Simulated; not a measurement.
# F6YCs2La, PBE: a self-consistent calculation at fixed positions

Program: an electronic-structure code (development build), plane waves with its own PAW datasets. The cell is a known structure type with other elements put in, at an estimated volume. It was generated, and needn't be a real material.

## Input

Lengths are in Å, energies in eV and positions fractional. Keys for the starting density, mixing and convergence are left out.

```yaml
crystal:
  lattice:
    - [0.0, 4.578583, 4.578583]
    - [4.578583, 0.0, 4.578583]
    - [4.578583, 4.578583, 0.0]
  atoms:
    - { symbol: F, position: [0.75, 0.25, 0.25] }
    - { symbol: F, position: [0.25, 0.75, 0.25] }
    - { symbol: F, position: [0.25, 0.75, 0.75] }
    - { symbol: F, position: [0.75, 0.25, 0.75] }
    - { symbol: F, position: [0.25, 0.25, 0.75] }
    - { symbol: F, position: [0.75, 0.75, 0.25] }
    - { symbol: "Y", position: [0.0, 0.0, 0.0] }
    - { symbol: Cs, position: [0.25, 0.25, 0.25] }
    - { symbol: Cs, position: [0.75, 0.75, 0.75] }
    - { symbol: La, position: [0.5, 0.5, 0.5] }
kpoints:
  mp_grid: { grid: [4, 4, 4], shift: [0.0, 0.0, 0.0] }
magnetization:
  spin_polarized: false
scf:
  occupations: { method: fermi_dirac, width: 0.1069 }
  lower_state_search: "off"
hamiltonian:
  pseudopotentials: { kind: paw }
  xc: pbe
basis:
  ecutwfc: 420
```

## Result

- Free energy: -26303.2413 eV per cell, -2630.3241 eV per atom (its zero depends on the PAW datasets)
- Energy extrapolated to zero smearing: -26303.0857 eV per cell
- Valence electrons: 82
- k-points at the start of the run: 8
- Spin: not polarised

Electrons near each atom are the smooth valence density's integral over a sphere (radii in Å: F 0.96, Y 1.40, Cs 1.40, La 1.40). The spheres may overlap, only waves up to 11 Å⁻¹ are summed, and the values aren't ionic charges.

| Atom | Electrons |
|---|---|
| F 1 | 6.73 |
| F 2 | 6.73 |
| F 3 | 6.73 |
| F 4 | 6.73 |
| F 5 | 6.73 |
| F 6 | 6.73 |
| Y 7 | 9.04 |
| Cs 8 | 6.72 |
| Cs 9 | 6.72 |
| La 10 | 8.47 |

Long-wave Fourier components of the smooth valence density, as its integral over the cell times exp(-iG·r), in electrons:

| h k l | d, Å | Re | Im |
|---|---|---|---|
| 0 0 1 | 5.287 | 0.64 | 0.00 |
| 0 1 0 | 5.287 | 0.64 | 0.00 |
| 1 0 0 | 5.287 | 0.64 | 0.00 |
| 1 1 1 | 5.287 | 0.64 | 0.00 |
| 0 1 1 | 4.579 | 16.4 | 0.00 |
| 1 0 1 | 4.579 | 16.4 | 0.00 |
| 1 1 0 | 4.579 | 16.4 | 0.00 |
| 0 1 -1 | 3.237 | 5.85 | 0.00 |
| 1 0 -1 | 3.237 | 5.85 | 0.00 |
| 1 1 2 | 3.237 | 5.85 | 0.00 |
| 1 2 1 | 3.237 | 5.85 | 0.00 |
| 1 -1 0 | 3.237 | 5.85 | 0.00 |
| 2 1 1 | 3.237 | 5.85 | 0.00 |
| 0 1 2 | 2.761 | 1.26 | 0.00 |

This state isn't known to be the ground state.
